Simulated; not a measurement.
# LuC8Rh4, r2SCAN: a self-consistent calculation at fixed positions

Program: an electronic-structure code (development build), plane waves with its own PAW datasets. The cell is a known structure type with other elements put in, at an estimated volume. It was generated, and needn't be a real material.

## Input

Lengths are in Å, energies in eV and positions fractional. Keys for the starting density, mixing and convergence are left out.

```yaml
crystal:
  lattice:
    - [0.0, 0.0, 4.527968]
    - [3.916381, -3.916381, 2.263984]
    - [3.916381, 3.916381, -2.263984]
  atoms:
    - { symbol: Lu, position: [0.0, 0.0, 0.0] }
    - { symbol: C, position: [0.5, 0.7807, 0.7807] }
    - { symbol: C, position: [0.2807, 0.2193, 0.7807] }
    - { symbol: C, position: [0.5, 0.2193, 0.2193] }
    - { symbol: C, position: [0.7193, 0.7807, 0.2193] }
    - { symbol: C, position: [0.0, 0.34049, 0.34049] }
    - { symbol: C, position: [0.34049, 0.65951, 0.34049] }
    - { symbol: C, position: [0.0, 0.65951, 0.65951] }
    - { symbol: C, position: [0.65951, 0.34049, 0.65951] }
    - { symbol: Rh, position: [0.5, 0.0, 0.5] }
    - { symbol: Rh, position: [0.5, 0.5, 0.0] }
    - { symbol: Rh, position: [0.0, 0.0, 0.5] }
    - { symbol: Rh, position: [0.0, 0.5, 0.0] }
kpoints:
  mp_grid: { grid: [5, 3, 3], shift: [0.0, 0.5, 0.5] }
magnetization:
  spin_polarized: false
scf:
  occupations: { method: fermi_dirac, width: 0.0104 }
  lower_state_search: "off"
hamiltonian:
  pseudopotentials: { kind: paw }
  xc: r2scan
basis:
  ecutwfc: 500
```

## Result

- Free energy: -42387.2881 eV per cell, -3260.5606 eV per atom (its zero depends on the PAW datasets)
- Energy extrapolated to zero smearing: -42387.2876 eV per cell
- Valence electrons: 125
- k-points at the start of the run: 16
- Spin: not polarised

Electrons near each atom are the smooth valence density's integral over a sphere (radii in Å: Lu 1.40, C 1.06, Rh 1.40). The spheres may overlap, only waves up to 11 Å⁻¹ are summed, and the values aren't ionic charges.

| Atom | Electrons |
|---|---|
| Lu 1 | 22.93 |
| C 2 | 3.42 |
| C 3 | 3.42 |
| C 4 | 3.42 |
| C 5 | 3.42 |
| C 6 | 3.29 |
| C 7 | 3.29 |
| C 8 | 3.29 |
| C 9 | 3.29 |
| Rh 10 | 16.95 |
| Rh 11 | 16.95 |
| Rh 12 | 16.95 |
| Rh 13 | 16.95 |

Long-wave Fourier components of the smooth valence density, as its integral over the cell times exp(-iG·r), in electrons:

| h k l | d, Å | Re | Im |
|---|---|---|---|
| 0 0 1 | 5.539 | 17.2 | 0.00 |
| 0 1 0 | 5.539 | 17.2 | 0.00 |
| 1 0 0 | 3.920 | 15.4 | 0.00 |
| 1 0 -1 | 3.920 | 15.4 | 0.00 |
| 1 1 0 | 3.920 | 15.4 | 0.00 |
| 1 1 -1 | 3.920 | 15.4 | 0.00 |
| 0 1 1 | 3.916 | -27.7 | 0.00 |
| 0 1 -1 | 3.916 | -27.7 | 0.00 |
| 1 0 1 | 2.771 | 15.4 | 0.00 |
| 1 0 -2 | 2.771 | 15.4 | 0.00 |
| 1 1 1 | 2.771 | 15.4 | 0.00 |
| 1 1 -2 | 2.771 | 15.4 | 0.00 |
| 1 2 0 | 2.771 | 15.4 | 0.00 |
| 1 2 -1 | 2.771 | 15.4 | 0.00 |

This state isn't known to be the ground state.
